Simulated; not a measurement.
# AsBa2, r2SCAN +U: a self-consistent calculation at fixed positions

Program: an electronic-structure code (development build), plane waves with its own PAW datasets. The cell is a known structure type with other elements put in, at an estimated volume. It was generated, and needn't be a real material.

## Input

Lengths are in Å, energies in eV and positions fractional. Keys for the starting density, mixing and convergence are left out.

```yaml
crystal:
  lattice:
    - [0.0, 3.52091, 3.52091]
    - [3.52091, 0.0, 3.52091]
    - [3.52091, 3.52091, 0.0]
  atoms:
    - { symbol: As, position: [0.0, 0.0, 0.0] }
    - { symbol: Ba, position: [0.25, 0.25, 0.25] }
    - { symbol: Ba, position: [0.75, 0.75, 0.75] }
kpoints:
  mp_grid: { grid: [5, 5, 5], shift: [0.0, 0.0, 0.0] }
magnetization:
  spin_polarized: false
scf:
  occupations: { method: fermi_dirac }
  lower_state_search: "off"
hamiltonian:
  pseudopotentials: { kind: paw }
  xc: r2scan
  hubbard:
    projectors: all-electron-ortho-atomic
    sites: [{ species: As, l: p, u_eff: 4.64 }]
basis:
  ecutwfc: 500
```

## Result

- Free energy: -16793.7050 eV per cell, -5597.9017 eV per atom (its zero depends on the PAW datasets)
- Energy extrapolated to zero smearing: -16793.6783 eV per cell
- Valence electrons: 35
- k-points at the start of the run: 10
- Spin: not polarised

Electrons near each atom are the smooth valence density's integral over a sphere (radii in Å: As 1.40, Ba 1.40). The spheres may overlap, only waves up to 11 Å⁻¹ are summed, and the values aren't ionic charges.

| Atom | Electrons |
|---|---|
| As 1 | 14.56 |
| Ba 2 | 7.50 |
| Ba 3 | 7.50 |

Eigenvalues of the Hubbard occupation matrices (for one spin):

- As 1 4p: 0.87 0.87 0.87

Long-wave Fourier components of the smooth valence density, as its integral over the cell times exp(-iG·r), in electrons:

| h k l | d, Å | Re | Im |
|---|---|---|---|
| 0 1 0 | 4.066 | 12.2 | 0.00 |
| 1 0 0 | 4.066 | 12.2 | 0.00 |
| 1 1 1 | 4.066 | 12.2 | 0.00 |
| 0 0 1 | 4.066 | 12.2 | 0.00 |
| 1 1 0 | 3.521 | 2.57 | 0.00 |
| 0 1 1 | 3.521 | 2.57 | 0.00 |
| 1 0 1 | 3.521 | 2.57 | 0.00 |
| 1 -1 0 | 2.490 | 13.3 | 0.00 |
| 0 1 -1 | 2.490 | 13.3 | 0.00 |
| 1 0 -1 | 2.490 | 13.3 | 0.00 |
| 1 2 1 | 2.490 | 13.3 | 0.00 |
| 2 1 1 | 2.490 | 13.3 | 0.00 |
| 1 1 2 | 2.490 | 13.3 | 0.00 |
| 0 2 1 | 2.123 | 7.49 | 0.00 |

This state isn't known to be the ground state.
